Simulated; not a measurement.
# Yb6Ag4, a composed functional: a self-consistent calculation at fixed positions

Program: an electronic-structure code (development build), plane waves with its own PAW datasets. The cell is a crystal's, with a point defect. It was generated, and needn't be a real material.

## Input

Lengths are in Å, energies in eV and positions fractional. Keys for the starting density, mixing and convergence are left out.

```yaml
crystal:
  lattice:
    - [8.354699, 0.00125, 0.000787]
    - [0.00125, 8.356123, -2.0e-06]
    - [0.000404, -1.0e-06, 4.287838]
  atoms:
    - { symbol: Yb, position: [0.184616, 0.694248, 0.533755] }
    - { symbol: Yb, position: [0.326719, 0.191332, 0.464078] }
    - { symbol: Ag, position: [0.825315, 0.358583, 0.445019] }
    - { symbol: Yb, position: [0.666749, 0.814295, 0.487805] }
    - { symbol: Yb, position: [0.405309, 0.884252, 0.999443] }
    - { symbol: Ag, position: [0.139756, 0.351272, 0.047755] }
    - { symbol: Ag, position: [0.618959, 0.118463, 0.982664] }
    - { symbol: Ag, position: [0.915781, 0.622285, 0.998084] }
    - { symbol: Yb, position: [0.989933, 0.979075, 0.019581] }
    - { symbol: Yb, position: [0.499904, 0.490138, 0.948644] }
kpoints:
  mp_grid: { grid: [2, 2, 4], shift: [0.5, 0.5, 0.0] }
magnetization:
  spin_polarized: false
scf:
  occupations: { method: fermi_dirac }
  lower_state_search: "off"
hamiltonian:
  pseudopotentials: { kind: paw }
  xc: { exchange: { rpw86: 0.13, rpbe: 0.87 }, correlation: lyp }
basis:
  ecutwfc: 420
```

## Result

- Free energy: -113226.0437 eV per cell, -11322.6044 eV per atom (its zero depends on the PAW datasets)
- Energy extrapolated to zero smearing: -113225.7856 eV per cell
- Valence electrons: 220
- k-points at the start of the run: 8
- Spin: not polarised

Electrons near each atom are the smooth valence density's integral over a sphere (radii in Å: Yb 1.40, Ag 1.40). The spheres may overlap, only waves up to 11 Å⁻¹ are summed, and the values aren't ionic charges.

| Atom | Electrons |
|---|---|
| Yb 1 | 22.02 |
| Yb 2 | 22.05 |
| Ag 3 | 17.88 |
| Yb 4 | 22.04 |
| Yb 5 | 22.25 |
| Ag 6 | 18.07 |
| Ag 7 | 18.10 |
| Ag 8 | 18.04 |
| Yb 9 | 21.98 |
| Yb 10 | 21.99 |

Long-wave Fourier components of the smooth valence density, as its integral over the cell times exp(-iG·r), in electrons:

| h k l | d, Å | Re | Im |
|---|---|---|---|
| 0 1 0 | 8.356 | 4.28 | 9.42 |
| 1 0 0 | 8.355 | -9.50 | -8.95 |
| 1 1 0 | 5.909 | -17.9 | 3.72 |
| 1 -1 0 | 5.907 | -7.27 | -3.55 |
| 0 0 1 | 4.288 | 30.8 | -5.83 |
| 0 2 0 | 4.178 | -8.32 | 14.2 |
| 2 0 0 | 4.177 | 8.62 | 0.88 |
| 1 0 1 | 3.815 | 1.66 | -8.44 |
| 0 1 -1 | 3.815 | 19.6 | 1.01 |
| 0 1 1 | 3.815 | -4.48 | -8.39 |
| 1 0 -1 | 3.814 | -0.80 | 11.6 |
| 1 2 0 | 3.737 | -8.00 | 10.7 |
| 2 1 0 | 3.737 | 13.1 | 8.44 |
| 1 -2 0 | 3.736 | 8.44 | 20.3 |

This state isn't known to be the ground state.
